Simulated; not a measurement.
# Sr2Ge2O6, r2SCAN: a self-consistent calculation at fixed positions

Program: an electronic-structure code (development build), plane waves with its own PAW datasets. The cell is strained, with displaced atoms. It was generated, and needn't be a real material.

## Input

Lengths are in Å, energies in eV and positions fractional. Keys for the starting density, mixing and convergence are left out.

```yaml
crystal:
  lattice:
    - [3.804454, 0.055519, -3.693131]
    - [0.06828, 3.855172, 0.012761]
    - [3.92795, 0.081041, 3.816627]
  atoms:
    - { symbol: Sr, position: [0.999817, 0.017328, 0.98706] }
    - { symbol: Sr, position: [0.490216, 0.991276, 0.502745] }
    - { symbol: Ge, position: [0.983361, 0.51676, 0.529699] }
    - { symbol: Ge, position: [0.500927, 0.480842, 0.989873] }
    - { symbol: O, position: [0.248466, 0.511722, 0.764183] }
    - { symbol: O, position: [0.734328, 0.466046, 0.246403] }
    - { symbol: O, position: [0.992294, 0.030868, 0.521191] }
    - { symbol: O, position: [0.483659, 0.033582, 0.964235] }
    - { symbol: O, position: [0.248685, 0.509996, 0.246222] }
    - { symbol: O, position: [0.747696, 0.486428, 0.762056] }
kpoints:
  mp_grid: { grid: [4, 5, 4], shift: [0.5, 0.5, 0.5] }
magnetization:
  spin_polarized: false
scf:
  occupations: { method: fermi_dirac }
  lower_state_search: "off"
hamiltonian:
  pseudopotentials: { kind: paw }
  xc: r2scan
basis:
  ecutwfc: 500
```

## Result

- Free energy: -19134.9777 eV per cell, -1913.4978 eV per atom (its zero depends on the PAW datasets)
- Energy extrapolated to zero smearing: -19134.9777 eV per cell
- Valence electrons: 84
- k-points at the start of the run: 40
- Spin: not polarised

Electrons near each atom are the smooth valence density's integral over a sphere (radii in Å: Sr 1.40, Ge 1.40, O 0.95). The spheres may overlap, only waves up to 11 Å⁻¹ are summed, and the values aren't ionic charges.

| Atom | Electrons |
|---|---|
| Sr 1 | 8.14 |
| Sr 2 | 8.10 |
| Ge 3 | 14.11 |
| Ge 4 | 14.83 |
| O 5 | 5.85 |
| O 6 | 5.76 |
| O 7 | 5.80 |
| O 8 | 5.87 |
| O 9 | 5.76 |
| O 10 | 5.94 |

Long-wave Fourier components of the smooth valence density, as the integral over the cell of the density times exp(-iG·r), in electrons:

| h k l | d, Å | Re | Im |
|---|---|---|---|
| 0 0 1 | 5.473 | 1.30 | 5.61 |
| 1 0 0 | 5.299 | -0.58 | 0.47 |
| 1 0 1 | 3.863 | -19.2 | 0.17 |
| 0 1 0 | 3.853 | -19.5 | -3.41 |
| 1 0 -1 | 3.753 | -18.9 | -3.11 |
| 0 1 1 | 3.195 | -1.62 | -3.36 |
| 1 1 0 | 3.147 | 2.39 | 0.10 |
| 0 1 -1 | 3.108 | -0.84 | -2.75 |
| 1 -1 0 | 3.087 | -1.42 | -3.02 |
| 1 1 1 | 2.777 | 18.0 | 0.12 |
| 0 0 2 | 2.736 | 16.4 | 0.12 |
| 1 -1 -1 | 2.697 | 16.7 | -0.05 |
| 1 -1 1 | 2.681 | 17.8 | -2.09 |
| 1 1 -1 | 2.681 | 17.2 | 4.23 |

This state isn't known to be the ground state.
